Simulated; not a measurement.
# CaSnH2O6, HSE06: a self-consistent calculation at fixed positions

Program: an electronic-structure code (development build), plane waves with its own PAW datasets. The cell is a known structure type with other elements put in, at an estimated volume. It was generated, and needn't be a real material.

## Input

Lengths are in Å, energies in eV and positions fractional. Keys for the starting density, mixing and convergence are left out.

```yaml
crystal:
  lattice:
    - [2.430813, 4.210291, 0.0]
    - [-2.430813, 4.210291, 0.0]
    - [-2.430813, 1.403427, 5.364001]
  atoms:
    - { symbol: Ca, position: [0.0, 0.0, 0.0] }
    - { symbol: Sn, position: [0.5, 0.0, 0.5] }
    - { symbol: H, position: [0.2395, 0.521, 0.7185] }
    - { symbol: H, position: [0.7605, 0.479, 0.2815] }
    - { symbol: O, position: [0.508, 0.219, 0.7251] }
    - { symbol: O, position: [0.273, 0.7829, 0.7251] }
    - { symbol: O, position: [0.9441, 0.5479, 0.7251] }
    - { symbol: O, position: [0.492, 0.781, 0.2749] }
    - { symbol: O, position: [0.727, 0.2171, 0.2749] }
    - { symbol: O, position: [0.0559, 0.4521, 0.2749] }
kpoints:
  mp_grid: { grid: [3, 3, 2], shift: [0, 0, 0] }
magnetization:
  spin_polarized: false
scf:
  occupations: { method: gaussian, width: 0.1235 }
hamiltonian:
  pseudopotentials: { kind: paw }
  xc: hse06
basis:
  ecutwfc: 420
```

## Result

The hybrid ran on the mesh above. Its free energy and density were then corrected to a 5×5×4 mesh, by adding the change that a PBE run showed between the two meshes.

- Free energy: -11269.3026 eV per cell, -1126.9303 eV per atom (its zero depends on the PAW datasets)
- Valence electrons: 62
- k-points at the start of the run: 10
- Spin: not polarised

Electrons near each atom are the smooth valence density's integral over a sphere (radii in Å: Ca 1.40, Sn 1.40, H 0.66, O 0.95). The spheres may overlap, only waves up to 11 Å⁻¹ are summed, and the values aren't ionic charges.

| Atom | Electrons |
|---|---|
| Ca 1 | 8.48 |
| Sn 2 | 12.74 |
| H 3 | 0.62 |
| H 4 | 0.62 |
| O 5 | 5.55 |
| O 6 | 5.55 |
| O 7 | 5.55 |
| O 8 | 5.55 |
| O 9 | 5.55 |
| O 10 | 5.55 |

Long-wave Fourier components of the smooth valence density, as its integral over the cell times exp(-iG·r), in electrons:

| h k l | d, Å | Re | Im |
|---|---|---|---|
| 0 0 1 | 5.364 | -8.75 | 0.00 |
| 0 1 1 | 4.073 | -4.94 | 0.00 |
| 1 0 0 | 4.073 | -4.94 | 0.00 |
| 1 1 0 | 4.073 | -4.94 | 0.00 |
| 0 1 0 | 3.730 | 9.24 | 0.00 |
| 1 0 -1 | 3.730 | 9.23 | 0.00 |
| 1 1 1 | 3.730 | 9.23 | 0.00 |
| 0 1 2 | 2.909 | 19.5 | 0.00 |
| 1 0 1 | 2.909 | 19.5 | 0.00 |
| 1 1 -1 | 2.909 | 19.5 | 0.00 |
| 0 0 2 | 2.682 | -11.4 | 0.00 |
| 0 1 -1 | 2.557 | 1.01 | 0.00 |
| 1 0 -2 | 2.557 | 1.01 | 0.00 |
| 1 1 2 | 2.557 | 1.00 | 0.00 |

This state isn't known to be the ground state.
